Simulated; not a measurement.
# As4I2Pr2, PBE: a self-consistent calculation at fixed positions

Program: an electronic-structure code (development build), plane waves with its own PAW datasets. The cell is a known structure type with other elements put in, then strained and with its atoms displaced. It was generated, and needn't be a real material.

## Input

Lengths are in Å, energies in eV and positions fractional. Keys for the starting density, mixing and convergence are left out.

```yaml
crystal:
  lattice:
    - [4.450198, -0.009289, -0.009092]
    - [-0.009381, 4.516686, -0.007962]
    - [-0.023798, -0.020636, 11.671125]
  atoms:
    - { symbol: As, position: [0.232666, 0.264269, 0.172759] }
    - { symbol: As, position: [0.758161, 0.745868, 0.825453] }
    - { symbol: I, position: [0.217698, 0.748101, 0.005171] }
    - { symbol: I, position: [0.711176, 0.285649, 0.99622] }
    - { symbol: Pr, position: [0.198789, 0.20238, 0.717804] }
    - { symbol: Pr, position: [0.677488, 0.730537, 0.26267] }
    - { symbol: As, position: [0.28071, 0.757001, 0.495339] }
    - { symbol: As, position: [0.728193, 0.261187, 0.494973] }
kpoints:
  mp_grid: { grid: [4, 4, 2], shift: [0.5, 0.0, 0.0] }
magnetization:
  spin_polarized: false
scf:
  occupations: { method: fermi_dirac }
  lower_state_search: "off"
hamiltonian:
  pseudopotentials: { kind: paw }
  xc: pbe
basis:
  ecutwfc: 420
```

## Result

- Free energy: -48318.1333 eV per cell, -6039.7667 eV per atom (its zero depends on the PAW datasets)
- Energy extrapolated to zero smearing: -48317.6170 eV per cell
- Valence electrons: 120
- k-points at the start of the run: 16
- Spin: not polarised

Electrons near each atom are the smooth valence density's integral over a sphere (radii in Å: As 1.40, I 1.40, Pr 1.40). The spheres may overlap, only waves up to 11 Å⁻¹ are summed, and the values aren't ionic charges.

| Atom | Electrons |
|---|---|
| As 1 | 13.92 |
| As 2 | 13.90 |
| I 3 | 15.08 |
| I 4 | 15.08 |
| Pr 5 | 10.27 |
| Pr 6 | 10.28 |
| As 7 | 13.69 |
| As 8 | 13.67 |

Long-wave Fourier components of the smooth valence density, as its integral over the cell times exp(-iG·r), in electrons:

| h k l | d, Å | Re | Im |
|---|---|---|---|
| 0 0 1 | 11.671 | 13.5 | -1.16 |
| 0 0 2 | 5.835 | 21.1 | -1.15 |
| 0 1 0 | 4.517 | -3.37 | 0.73 |
| 1 0 0 | 4.450 | -3.65 | -0.38 |
| 0 1 -1 | 4.217 | 1.54 | -2.85 |
| 0 1 1 | 4.207 | -8.94 | 5.09 |
| 1 0 -1 | 4.164 | 11.5 | -4.76 |
| 1 0 1 | 4.152 | -3.34 | 6.04 |
| 0 0 3 | 3.890 | -15.7 | -1.68 |
| 0 1 -2 | 3.578 | 17.3 | -0.18 |
| 0 1 2 | 3.566 | -23.7 | -1.11 |
| 1 0 -2 | 3.546 | 18.8 | 2.07 |
| 1 0 2 | 3.532 | -26.9 | -2.71 |
| 1 -1 0 | 3.177 | -8.02 | -4.02 |

This state isn't known to be the ground state.
